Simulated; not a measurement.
# SrCd2P2, r2SCAN0: a self-consistent calculation at fixed positions

Program: an electronic-structure code (development build), plane waves with its own PAW datasets. The cell is a known structure type with other elements put in, at an estimated volume. It was generated, and needn't be a real material.

## Input

Lengths are in Å, energies in eV and positions fractional. Keys for the starting density, mixing and convergence are left out.

```yaml
crystal:
  lattice:
    - [2.25277, 3.901908, 0.0]
    - [-2.25277, 3.901908, 0.0]
    - [0.0, 0.0, 7.484036]
  atoms:
    - { symbol: Sr, position: [0.0, 0.0, 0.0] }
    - { symbol: Cd, position: [0.3333, 0.3334, 0.6308] }
    - { symbol: Cd, position: [0.6667, 0.6666, 0.3692] }
    - { symbol: P, position: [0.3333, 0.3334, 0.2508] }
    - { symbol: P, position: [0.6667, 0.6666, 0.7492] }
kpoints:
  mp_grid: { grid: [3, 3, 2], shift: [0, 0, 0] }
magnetization:
  spin_polarized: false
scf:
  occupations: { method: methfessel_paxton, width: 0.0195 }
hamiltonian:
  pseudopotentials: { kind: paw }
  xc: r2scan0
basis:
  ecutwfc: 500
```

## Result

The hybrid ran on the mesh above. Its free energy and density were then corrected to a 5×5×3 mesh, by adding the change that an r2SCAN run showed between the two meshes.

- Free energy: -21612.2037 eV per cell, -4322.4407 eV per atom (its zero depends on the PAW datasets)
- Valence electrons: 60
- k-points at the start of the run: 8
- Spin: not polarised

Electrons near each atom are the smooth valence density's integral over a sphere (radii in Å: Sr 1.40, Cd 1.40, P 1.39). The spheres may overlap, only waves up to 11 Å⁻¹ are summed, and the values aren't ionic charges.

| Atom | Electrons |
|---|---|
| Sr 1 | 7.97 |
| Cd 2 | 18.65 |
| Cd 3 | 18.65 |
| P 4 | 4.41 |
| P 5 | 4.41 |

Long-wave Fourier components of the smooth valence density, as its integral over the cell times exp(-iG·r), in electrons:

| h k l | d, Å | Re | Im |
|---|---|---|---|
| 0 0 1 | 7.484 | -16.8 | 0.00 |
| 0 1 0 | 3.902 | -12.5 | 0.00 |
| 1 1 0 | 3.902 | -12.4 | 0.00 |
| 1 0 0 | 3.902 | -12.4 | 0.00 |
| 0 0 2 | 3.742 | -1.90 | 0.00 |
| 0 1 1 | 3.460 | 29.7 | 0.00 |
| 0 1 -1 | 3.460 | 0.90 | 0.00 |
| 1 1 1 | 3.460 | 0.88 | 0.00 |
| 1 1 -1 | 3.460 | 29.7 | 0.00 |
| 1 0 1 | 3.460 | 29.7 | 0.00 |
| 1 0 -1 | 3.460 | 0.88 | 0.00 |
| 0 1 2 | 2.701 | -15.3 | 0.00 |
| 0 1 -2 | 2.701 | 27.9 | 0.00 |
| 1 1 2 | 2.701 | 27.9 | 0.00 |

This state isn't known to be the ground state.
